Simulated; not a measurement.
# Rh4Ti4Sb4, PBE: a self-consistent calculation at fixed positions

Program: an electronic-structure code (development build), plane waves with its own PAW datasets. The cell is a known structure type with other elements put in, then strained and with its atoms displaced. It was generated, and needn't be a real material.

## Input

Lengths are in Å, energies in eV and positions fractional. Keys for the starting density, mixing and convergence are left out.

```yaml
crystal:
  lattice:
    - [6.717227, 0.020401, 0.006393]
    - [0.012291, 4.022323, -0.013198]
    - [0.007456, -0.025553, 7.945904]
  atoms:
    - { symbol: Rh, position: [0.84969, 0.26949, 0.053957] }
    - { symbol: Rh, position: [0.666107, 0.789288, 0.543896] }
    - { symbol: Rh, position: [0.349388, 0.223374, 0.430258] }
    - { symbol: Rh, position: [0.117408, 0.776209, 0.922596] }
    - { symbol: Ti, position: [0.944586, 0.255428, 0.665734] }
    - { symbol: Ti, position: [0.523439, 0.851952, 0.170115] }
    - { symbol: Ti, position: [0.485564, 0.222211, 0.854833] }
    - { symbol: Ti, position: [0.014317, 0.745429, 0.321472] }
    - { symbol: Sb, position: [0.248267, 0.290636, 0.142595] }
    - { symbol: Sb, position: [0.235265, 0.757675, 0.604011] }
    - { symbol: Sb, position: [0.721807, 0.226363, 0.402139] }
    - { symbol: Sb, position: [0.719162, 0.779172, 0.899929] }
kpoints:
  mp_grid: { grid: [3, 5, 3], shift: [0.5, 0.5, 0.5] }
magnetization:
  spin_polarized: false
scf:
  occupations: { method: fermi_dirac }
  lower_state_search: "off"
hamiltonian:
  pseudopotentials: { kind: paw }
  xc: pbe
basis:
  ecutwfc: 420
```

## Result

- Free energy: -61550.4792 eV per cell, -5129.2066 eV per atom (its zero depends on the PAW datasets)
- Energy extrapolated to zero smearing: -61550.3513 eV per cell
- Valence electrons: 176
- k-points at the start of the run: 23
- Spin: not polarised

Electrons near each atom are the smooth valence density's integral over a sphere (radii in Å: Rh 1.40, Ti 1.40, Sb 1.40). The spheres may overlap, only waves up to 11 Å⁻¹ are summed, and the values aren't ionic charges.

| Atom | Electrons |
|---|---|
| Rh 1 | 16.41 |
| Rh 2 | 16.76 |
| Rh 3 | 16.65 |
| Rh 4 | 16.24 |
| Ti 5 | 10.80 |
| Ti 6 | 11.02 |
| Ti 7 | 10.92 |
| Ti 8 | 10.78 |
| Sb 9 | 13.52 |
| Sb 10 | 13.43 |
| Sb 11 | 13.97 |
| Sb 12 | 13.67 |

Long-wave Fourier components of the smooth valence density, as the integral over the cell of the density times exp(-iG·r), in electrons:

| h k l | d, Å | Re | Im |
|---|---|---|---|
| 0 0 1 | 7.946 | -1.34 | -3.85 |
| 1 0 0 | 6.717 | -0.35 | 5.82 |
| 1 0 1 | 5.135 | 7.38 | 5.95 |
| 1 0 -1 | 5.125 | 15.2 | -2.44 |
| 0 1 0 | 4.022 | 13.7 | -1.63 |
| 0 0 2 | 3.973 | 27.6 | 5.63 |
| 0 1 -1 | 3.598 | 14.2 | -1.12 |
| 0 1 1 | 3.579 | -19.3 | 0.21 |
| 1 1 0 | 3.460 | -9.30 | 9.69 |
| 1 -1 0 | 3.442 | -9.54 | -1.28 |
| 1 0 2 | 3.422 | -9.76 | 5.01 |
| 1 0 -2 | 3.417 | 4.63 | 15.2 |
| 2 0 0 | 3.359 | -20.1 | -5.90 |
| 1 1 -1 | 3.178 | -0.84 | -11.5 |

This state isn't known to be the ground state.
